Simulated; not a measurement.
# Nd2P2O8, r2SCAN: a self-consistent calculation at fixed positions

Program: an electronic-structure code (development build), plane waves with its own PAW datasets. The cell is a known structure type with other elements put in, at an estimated volume. It was generated, and needn't be a real material.

## Input

Lengths are in Å, energies in eV and positions fractional. Keys for the starting density, mixing and convergence are left out.

```yaml
crystal:
  lattice:
    - [-3.48813408, 3.48813408, 3.05013513]
    - [3.48813408, -3.48813408, 3.05013513]
    - [3.48813408, 3.48813408, -3.05013513]
  atoms:
    - { symbol: Nd, position: [0.875, 0.125, 0.75] }
    - { symbol: Nd, position: [0.125, 0.875, 0.25] }
    - { symbol: P, position: [0.625, 0.375, 0.25] }
    - { symbol: P, position: [0.375, 0.625, 0.75] }
    - { symbol: O, position: [0.2939, 0.2175, 0.0764] }
    - { symbol: O, position: [0.2175, 0.6411, 0.9236] }
    - { symbol: O, position: [0.6411, 0.2175, 0.4236] }
    - { symbol: O, position: [0.2175, 0.2939, 0.5764] }
    - { symbol: O, position: [0.7061, 0.7825, 0.9236] }
    - { symbol: O, position: [0.7825, 0.7061, 0.4236] }
    - { symbol: O, position: [0.3589, 0.7825, 0.5764] }
    - { symbol: O, position: [0.7825, 0.3589, 0.0764] }
kpoints:
  mp_grid: { grid: [4, 4, 4], shift: [0.0, 0.0, 0.0] }
magnetization:
  spin_polarized: false
scf:
  occupations: { method: tetrahedron }
hamiltonian:
  pseudopotentials: { kind: paw }
  xc: r2scan
basis:
  ecutwfc: 500
```

## Result

- Free energy: -20768.3863 eV per cell, -1730.6989 eV per atom (its zero depends on the PAW datasets)
- Valence electrons: 86
- k-points at the start of the run: 36 (the crystal's symmetry wasn't imposed)
- Spin: not polarised

Electrons near each atom are the smooth valence density's integral over a sphere (radii in Å: Nd 1.40, P 1.39, O 0.95). The spheres may overlap, only waves up to 11 Å⁻¹ are summed, and the values aren't ionic charges.

| Atom | Electrons |
|---|---|
| Nd 1 | 11.55 |
| Nd 2 | 11.55 |
| P 3 | 9.64 |
| P 4 | 9.64 |
| O 5 | 5.95 |
| O 6 | 5.96 |
| O 7 | 5.96 |
| O 8 | 5.96 |
| O 9 | 5.95 |
| O 10 | 5.96 |
| O 11 | 5.96 |
| O 12 | 5.96 |

Long-wave Fourier components of the smooth valence density, as the integral over the cell of the density times exp(-iG·r), in electrons:

| h k l | d, Å | Re | Im |
|---|---|---|---|
| 0 1 0 | 4.592 | 4.13 | 0.00 |
| 0 1 -1 | 4.592 | -4.12 | 0.00 |
| 1 0 0 | 4.592 | 4.15 | 0.00 |
| 1 0 -1 | 4.592 | 4.13 | 0.00 |
| 1 -1 1 | 3.488 | -27.7 | 0.00 |
| 1 -1 -1 | 3.488 | 27.7 | 0.00 |
| 0 1 1 | 2.778 | -3.13 | 0.00 |
| 0 1 -2 | 2.778 | 3.13 | 0.00 |
| 1 0 -2 | 2.778 | 3.13 | 0.00 |
| 1 -2 0 | 2.778 | 3.13 | 0.00 |
| 1 -2 1 | 2.778 | 3.13 | 0.00 |
| 2 -1 0 | 2.778 | 3.14 | 0.00 |
| 2 -1 -1 | 2.778 | -3.13 | 0.00 |
| 1 0 1 | 2.778 | 3.14 | 0.00 |

This state isn't known to be the ground state. Spin polarisation was switched off, and a magnetic state may lie much lower.
